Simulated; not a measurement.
# TeNi3O6, r2SCAN +U: a self-consistent calculation at fixed positions

Program: an electronic-structure code (development build), plane waves with its own PAW datasets. The cell is a slab in vacuum. It was generated, and needn't be a real material.

## Input

Lengths are in Å, energies in eV and positions fractional. Keys for the starting density, mixing and convergence are left out.

```yaml
crystal:
  lattice:
    - [5.10268, 0.0, 0.0]
    - [2.596406, 4.376808, 0.0]
    - [0.0, 0.0, 13.406753]
  atoms:
    - { symbol: Te, position: [0.852202, 0.909664, 0.035796] }
    - { symbol: Ni, position: [0.506789, 0.601466, 0.179646], spin: 2.0 }
    - { symbol: Ni, position: [0.88019, 0.869724, 0.230746], spin: -2.0 }
    - { symbol: O, position: [0.274708, 0.46512, 0.313344] }
    - { symbol: O, position: [0.824996, 0.218257, 0.281255] }
    - { symbol: O, position: [0.529973, 0.866979, 0.28972] }
    - { symbol: Ni, position: [0.20436, 0.224079, 0.065302], spin: 2.0 }
    - { symbol: O, position: [0.18064, 0.889152, 0.118002] }
    - { symbol: O, position: [0.551629, 0.180057, 0.143118] }
    - { symbol: O, position: [0.818216, 0.561981, 0.141872] }
kpoints:
  mp_grid: { grid: [4, 4, 1], shift: [0.5, 0.0, 0.0] }
magnetization:
  spin_polarized: true
scf:
  occupations: { method: fermi_dirac }
hamiltonian:
  pseudopotentials: { kind: paw }
  xc: r2scan
  hubbard: { projectors: atomic, sites: [{ species: Ni, l: d, u_eff: 5.53 }] }
basis:
  ecutwfc: 500
```

## Result

- Free energy: -27920.0093 eV per cell, -2792.0009 eV per atom (its zero depends on the PAW datasets)
- Energy extrapolated to zero smearing: -27919.9593 eV per cell
- Valence electrons: 106
- k-points at the start of the run: 8
- Spin: collinear
- Total spin moment of the cell: about -3.6 μB

Electrons near each atom are the smooth valence density's integral over a sphere (radii in Å: Te 1.40, Ni 1.38, O 0.95). The spheres may overlap, only waves up to 11 Å⁻¹ are summed, and the values aren't ionic charges. The spin moments are the program's own, from other spheres that don't overlap.

| Atom | Electrons | Spin moment, μB |
|---|---|---|
| Te 1 | 14.27 | -0.07 |
| Ni 2 | 18.99 | 1.33 |
| Ni 3 | 18.09 | -1.67 |
| O 4 | 5.19 | -1.38 |
| O 5 | 5.39 | -1.08 |
| O 6 | 5.38 | -0.97 |
| Ni 7 | 17.48 | 1.47 |
| O 8 | 5.88 | -0.10 |
| O 9 | 5.74 | -0.14 |
| O 10 | 5.88 | -0.20 |

Long-wave Fourier components of the smooth valence density, as its integral over the cell times exp(-iG·r), in electrons:

| h k l | d, Å | Re | Im |
|---|---|---|---|
| 0 0 1 | 13.407 | 47.6 | -74.3 |
| 0 0 2 | 6.703 | -18.9 | -43.0 |
| 0 0 3 | 4.469 | -7.20 | -2.81 |
| 1 1 0 | 4.428 | -0.31 | 10.9 |
| 1 0 0 | 4.389 | 3.19 | 8.16 |
| 0 1 0 | 4.377 | 11.6 | 9.75 |
| 1 1 1 | 4.205 | 0.67 | -4.19 |
| 1 1 -1 | 4.205 | -12.2 | 7.04 |
| 1 0 1 | 4.171 | 16.3 | 2.14 |
| 1 0 -1 | 4.171 | -3.07 | -4.80 |
| 0 1 1 | 4.161 | 22.3 | -4.04 |
| 0 1 -1 | 4.161 | -2.42 | 1.67 |
| 1 1 2 | 3.695 | -20.6 | -3.22 |
| 1 1 -2 | 3.695 | -9.06 | -2.94 |

This state isn't known to be the ground state.
